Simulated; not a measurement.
# Co2Pb4, PBE: a self-consistent calculation at fixed positions

Program: an electronic-structure code (development build), plane waves with its own PAW datasets. The cell is a known structure type with other elements put in, at an estimated volume. It was generated, and needn't be a real material.

## Input

Lengths are in Å, energies in eV and positions fractional. Keys for the starting density, mixing and convergence are left out.

```yaml
crystal:
  lattice:
    - [4.323159, 0.0, 0.0]
    - [2.16158, -8.500843, 0.0]
    - [0.0, 0.0, -4.175413]
  atoms:
    - { symbol: Co, position: [0.10358, 0.79284, 0.75] }
    - { symbol: Co, position: [0.89642, 0.20716, 0.25] }
    - { symbol: Pb, position: [0.7473, 0.5054, 0.75] }
    - { symbol: Pb, position: [0.2527, 0.4946, 0.25] }
    - { symbol: Pb, position: [0.44727, 0.10546, 0.75] }
    - { symbol: Pb, position: [0.55273, 0.89454, 0.25] }
kpoints:
  mp_grid: { grid: [4, 2, 4], shift: [0.0, 0.5, 0.5] }
magnetization:
  spin_polarized: false
scf:
  occupations: { method: fermi_dirac, width: 0.0865 }
  lower_state_search: "off"
hamiltonian:
  pseudopotentials: { kind: paw }
  xc: pbe
basis:
  ecutwfc: 420
```

## Result

- Free energy: -57872.0432 eV per cell, -9645.3405 eV per atom (its zero depends on the PAW datasets)
- Energy extrapolated to zero smearing: -57871.9113 eV per cell
- Valence electrons: 90
- k-points at the start of the run: 8
- Spin: not polarised

Electrons near each atom are the smooth valence density's integral over a sphere (radii in Å: Co 1.39, Pb 1.40). The spheres may overlap, only waves up to 11 Å⁻¹ are summed, and the values aren't ionic charges.

| Atom | Electrons |
|---|---|
| Co 1 | 16.03 |
| Co 2 | 16.03 |
| Pb 3 | 12.06 |
| Pb 4 | 12.06 |
| Pb 5 | 12.09 |
| Pb 6 | 12.09 |

Long-wave Fourier components of the smooth valence density, as its integral over the cell times exp(-iG·r), in electrons:

| h k l | d, Å | Re | Im |
|---|---|---|---|
| 0 1 0 | 8.501 | 3.29 | 0.00 |
| 0 2 0 | 4.250 | -0.28 | 0.00 |
| 1 0 0 | 4.190 | 4.01 | 0.00 |
| 1 1 0 | 4.190 | 4.01 | 0.00 |
| 0 1 1 | 3.748 | -16.2 | 0.00 |
| 0 1 -1 | 3.748 | 16.2 | 0.00 |
| 1 2 0 | 3.437 | -18.4 | 0.00 |
| 1 -1 0 | 3.437 | -18.4 | 0.00 |
| 0 2 1 | 2.979 | 2.58 | 0.00 |
| 0 2 -1 | 2.979 | -2.58 | 0.00 |
| 1 0 1 | 2.958 | 5.18 | 0.00 |
| 1 0 -1 | 2.958 | -5.18 | 0.00 |
| 1 1 1 | 2.958 | -5.18 | 0.00 |
| 1 1 -1 | 2.958 | 5.18 | 0.00 |

This state isn't known to be the ground state.
